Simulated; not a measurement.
# Ce4Se3O4, PBE: a self-consistent calculation at fixed positions

Program: an electronic-structure code (development build), plane waves with its own PAW datasets. The cell is strained, with displaced atoms. It was generated, and needn't be a real material.

## Input

Lengths are in Å, energies in eV and positions fractional. Keys for the starting density, mixing and convergence are left out.

```yaml
crystal:
  lattice:
    - [-8.068736, 0.022825, 0.29567]
    - [0.010853, -3.905901, -0.061606]
    - [-0.230613, 2.051628, 6.606063]
  atoms:
    - { symbol: Ce, position: [0.988386, 0.996292, 0.986949] }
    - { symbol: Ce, position: [0.505095, 0.005154, 0.023045] }
    - { symbol: Ce, position: [0.746919, 0.692066, 0.360256] }
    - { symbol: Ce, position: [0.23681, 0.687605, 0.365476] }
    - { symbol: Se, position: [0.64825, 0.394736, 0.736552] }
    - { symbol: Se, position: [0.351391, 0.316987, 0.69751] }
    - { symbol: Se, position: [0.00732, 0.311474, 0.612736] }
    - { symbol: O, position: [0.744461, 0.081756, 0.1611] }
    - { symbol: O, position: [0.232688, 0.065912, 0.180463] }
    - { symbol: O, position: [0.013364, 0.568258, 0.181931] }
    - { symbol: O, position: [0.50473, 0.561249, 0.22779] }
kpoints:
  mp_grid: { grid: [3, 5, 3], shift: [0.5, 0.5, 0.0] }
magnetization:
  spin_polarized: false
scf:
  occupations: { method: fermi_dirac }
  lower_state_search: "off"
hamiltonian:
  pseudopotentials: { kind: paw }
  xc: pbe
basis:
  ecutwfc: 420
```

## Result

- Free energy: -44997.8575 eV per cell, -4090.7143 eV per atom (its zero depends on the PAW datasets)
- Energy extrapolated to zero smearing: -44997.4148 eV per cell
- Valence electrons: 120
- k-points at the start of the run: 23
- Spin: not polarised

Electrons near each atom are the smooth valence density's integral over a sphere (radii in Å: Ce 1.40, Se 1.40, O 0.95). The spheres may overlap, only waves up to 11 Å⁻¹ are summed, and the values aren't ionic charges.

| Atom | Electrons |
|---|---|
| Ce 1 | 9.45 |
| Ce 2 | 9.57 |
| Ce 3 | 9.46 |
| Ce 4 | 9.52 |
| Se 5 | 15.18 |
| Se 6 | 15.09 |
| Se 7 | 15.09 |
| O 8 | 5.78 |
| O 9 | 5.72 |
| O 10 | 5.73 |
| O 11 | 5.77 |

Long-wave Fourier components of the smooth valence density, as its integral over the cell times exp(-iG·r), in electrons:

| h k l | d, Å | Re | Im |
|---|---|---|---|
| 1 0 0 | 8.054 | -1.82 | 0.07 |
| 0 0 1 | 6.560 | -2.01 | 2.07 |
| 1 0 1 | 5.272 | -6.47 | -0.79 |
| 1 0 -1 | 4.919 | -5.28 | 10.0 |
| 2 0 0 | 4.027 | 5.38 | -4.68 |
| 0 1 -1 | 3.774 | -11.1 | 17.8 |
| 0 1 0 | 3.712 | -11.7 | -19.2 |
| 2 0 1 | 3.546 | 7.63 | 7.08 |
| 1 -1 1 | 3.450 | 4.43 | 2.54 |
| 1 1 0 | 3.392 | 1.34 | -2.19 |
| 1 1 -1 | 3.386 | 3.69 | 3.63 |
| 1 -1 0 | 3.350 | 7.02 | -3.05 |
| 2 0 -1 | 3.329 | 10.3 | -9.78 |
| 0 0 2 | 3.280 | -22.8 | -23.4 |

This state isn't known to be the ground state.
